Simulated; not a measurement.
# N2H8Cl2F4, PBE: a self-consistent calculation at fixed positions

Program: an electronic-structure code (development build), plane waves with its own PAW datasets. The cell is a known structure type with other elements put in, at an estimated volume. It was generated, and needn't be a real material.

## Input

Lengths are in Å, energies in eV and positions fractional. Keys for the starting density, mixing and convergence are left out.

```yaml
crystal:
  lattice:
    - [6.576267, 0.0, 0.0]
    - [0.0, 6.576267, 0.0]
    - [0.0, 0.0, 3.913236]
  atoms:
    - { symbol: "N", position: [0.0, 0.0, 0.5] }
    - { symbol: "N", position: [0.5, 0.5, 0.5] }
    - { symbol: H, position: [0.03745, 0.113485, 0.319559] }
    - { symbol: H, position: [0.113485, 0.96255, 0.680441] }
    - { symbol: H, position: [0.96255, 0.886515, 0.319559] }
    - { symbol: H, position: [0.886515, 0.03745, 0.680441] }
    - { symbol: H, position: [0.53745, 0.386515, 0.680441] }
    - { symbol: H, position: [0.613485, 0.53745, 0.319559] }
    - { symbol: H, position: [0.46255, 0.613485, 0.680441] }
    - { symbol: H, position: [0.386515, 0.46255, 0.319559] }
    - { symbol: Cl, position: [0.0, 0.5, 0.8864] }
    - { symbol: Cl, position: [0.5, 0.0, 0.1136] }
    - { symbol: F, position: [0.357, 0.857, 0.878] }
    - { symbol: F, position: [0.857, 0.643, 0.122] }
    - { symbol: F, position: [0.643, 0.143, 0.878] }
    - { symbol: F, position: [0.143, 0.357, 0.122] }
kpoints:
  mp_grid: { grid: [3, 3, 5], shift: [0.5, 0.5, 0.5] }
magnetization:
  spin_polarized: false
scf:
  occupations: { method: methfessel_paxton, width: 0.2766 }
  lower_state_search: "off"
hamiltonian:
  pseudopotentials: { kind: paw }
  xc: pbe
basis:
  ecutwfc: 420
```

## Result

- Free energy: -6276.4081 eV per cell, -392.2755 eV per atom (its zero depends on the PAW datasets)
- Energy extrapolated to zero smearing: -6276.3943 eV per cell
- Valence electrons: 60
- k-points at the start of the run: 9
- Spin: not polarised

Electrons near each atom are the smooth valence density's integral over a sphere (radii in Å: N 1.02, H 0.66, Cl 1.28, F 0.96). The spheres may overlap, only waves up to 11 Å⁻¹ are summed, and the values aren't ionic charges.

| Atom | Electrons |
|---|---|
| N 1 | 5.56 |
| N 2 | 5.56 |
| H 3 | 0.87 |
| H 4 | 0.87 |
| H 5 | 0.87 |
| H 6 | 0.87 |
| H 7 | 0.87 |
| H 8 | 0.87 |
| H 9 | 0.87 |
| H 10 | 0.87 |
| Cl 11 | 7.27 |
| Cl 12 | 7.27 |
| F 13 | 6.81 |
| F 14 | 6.81 |
| F 15 | 6.81 |
| F 16 | 6.81 |

Long-wave Fourier components of the smooth valence density, as its integral over the cell times exp(-iG·r), in electrons:

| h k l | d, Å | Re | Im |
|---|---|---|---|
| 1 1 0 | 4.650 | -7.47 | 0.00 |
| 1 -1 0 | 4.650 | -7.47 | 0.00 |
| 0 0 1 | 3.913 | 13.7 | 0.00 |
| 0 1 1 | 3.363 | 0.00 | 5.08 |
| 0 1 -1 | 3.363 | 0.00 | -5.08 |
| 1 0 1 | 3.363 | 0.00 | -5.08 |
| 1 0 -1 | 3.363 | 0.00 | 5.08 |
| 0 2 0 | 3.288 | 12.1 | 0.00 |
| 2 0 0 | 3.288 | 12.1 | 0.00 |
| 1 1 1 | 2.994 | -19.3 | 9.94 |
| 1 1 -1 | 2.994 | -19.3 | -9.94 |
| 1 -1 1 | 2.994 | -19.3 | -9.94 |
| 1 -1 -1 | 2.994 | -19.3 | 9.94 |
| 1 2 0 | 2.941 | 16.2 | 0.00 |

This state isn't known to be the ground state.
